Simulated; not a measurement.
# Cu8Cl7O4, a composed functional: a self-consistent calculation at fixed positions

Program: an electronic-structure code (development build), plane waves with its own PAW datasets. The cell is a crystal's, with a point defect. It was generated, and needn't be a real material. It carries a charge of -2 e.

## Input

Lengths are in Å, energies in eV and positions fractional. Keys for the starting density, mixing and convergence are left out.

```yaml
crystal:
  lattice:
    - [-3.724622, -0.006228, 4.842385]
    - [3.725148, -0.002021, 4.84279]
    - [0.005422, 9.597921, -0.008172]
  atoms:
    - { symbol: Cu, position: [0.985209, 0.980399, 0.511811] }
    - { symbol: Cu, position: [0.525392, 0.506897, 0.988957] }
    - { symbol: Cu, position: [0.259726, 0.765474, 0.259505] }
    - { symbol: Cu, position: [0.751536, 0.224554, 0.71739] }
    - { symbol: Cu, position: [0.240508, 0.254765, 0.730329] }
    - { symbol: Cu, position: [0.758663, 0.757748, 0.249226] }
    - { symbol: Cu, position: [0.983196, 0.527428, 0.497444] }
    - { symbol: Cu, position: [0.503441, 0.959334, 0.012568] }
    - { symbol: Cl, position: [0.165725, 0.447288, 0.10759] }
    - { symbol: Cl, position: [0.32673, 0.521522, 0.607283] }
    - { symbol: Cl, position: [0.826294, 0.041094, 0.11868] }
    - { symbol: Cl, position: [0.297566, 0.046471, 0.354619] }
    - { symbol: Cl, position: [0.774999, 0.551781, 0.874167] }
    - { symbol: Cl, position: [0.227686, 0.939996, 0.86558] }
    - { symbol: Cl, position: [0.669807, 0.456992, 0.376049] }
    - { symbol: O, position: [0.005127, 0.272632, 0.633206] }
    - { symbol: O, position: [0.489279, 0.725165, 0.111053] }
    - { symbol: O, position: [0.006327, 0.741911, 0.36512] }
    - { symbol: O, position: [0.488388, 0.242956, 0.864718] }
kpoints:
  mp_grid: { grid: [3, 3, 2], shift: [0.0, 0.0, 0.5] }
magnetization:
  spin_polarized: false
scf:
  occupations: { method: methfessel_paxton, width: 0.0898 }
  lower_state_search: "off"
hamiltonian:
  pseudopotentials: { kind: paw }
  xc: { exchange: { rpbe: 0.47, pbe: 0.53 }, correlation: lyp }
total_charge: -2
basis:
  ecutwfc: 420
```

## Result

- Free energy: -62861.5676 eV per cell, -3308.5036 eV per atom (its zero depends on the PAW datasets)
- Energy extrapolated to zero smearing: -62861.5660 eV per cell
- Valence electrons: 227
- k-points at the start of the run: 9
- Spin: not polarised

Electrons near each atom are the smooth valence density's integral over a sphere (radii in Å: Cu 1.40, Cl 1.28, O 0.95). The spheres may overlap, only waves up to 11 Å⁻¹ are summed, and the values aren't ionic charges.

| Atom | Electrons |
|---|---|
| Cu 1 | 18.40 |
| Cu 2 | 19.46 |
| Cu 3 | 19.14 |
| Cu 4 | 18.69 |
| Cu 5 | 19.49 |
| Cu 6 | 18.81 |
| Cu 7 | 18.87 |
| Cu 8 | 19.11 |
| Cl 9 | 6.23 |
| Cl 10 | 6.34 |
| Cl 11 | 6.30 |
| Cl 12 | 6.44 |
| Cl 13 | 6.51 |
| Cl 14 | 6.30 |
| Cl 15 | 6.28 |
| O 16 | 5.82 |
| O 17 | 5.85 |
| O 18 | 5.76 |
| O 19 | 5.59 |

Long-wave Fourier components of the smooth valence density, as the integral over the cell of the density times exp(-iG·r), in electrons:

| h k l | d, Å | Re | Im |
|---|---|---|---|
| 0 0 1 | 9.598 | -1.37 | -3.72 |
| 0 1 0 | 5.905 | -3.16 | 8.51 |
| 1 0 0 | 5.905 | 1.41 | -0.03 |
| 1 0 -1 | 5.034 | -75.1 | 1.74 |
| 0 1 -1 | 5.030 | -71.9 | 11.7 |
| 0 1 1 | 5.029 | 78.6 | 1.72 |
| 1 0 1 | 5.025 | -69.6 | 3.84 |
| 1 1 0 | 4.843 | 2.66 | -7.13 |
| 0 0 2 | 4.799 | 1.28 | -5.75 |
| 1 1 -1 | 4.326 | -4.43 | -15.0 |
| 1 1 1 | 4.321 | -4.33 | -7.53 |
| 1 0 -2 | 3.728 | -2.33 | 13.2 |
| 1 -1 0 | 3.725 | 3.17 | -3.56 |
| 0 1 -2 | 3.724 | 5.84 | 11.4 |

This state isn't known to be the ground state.
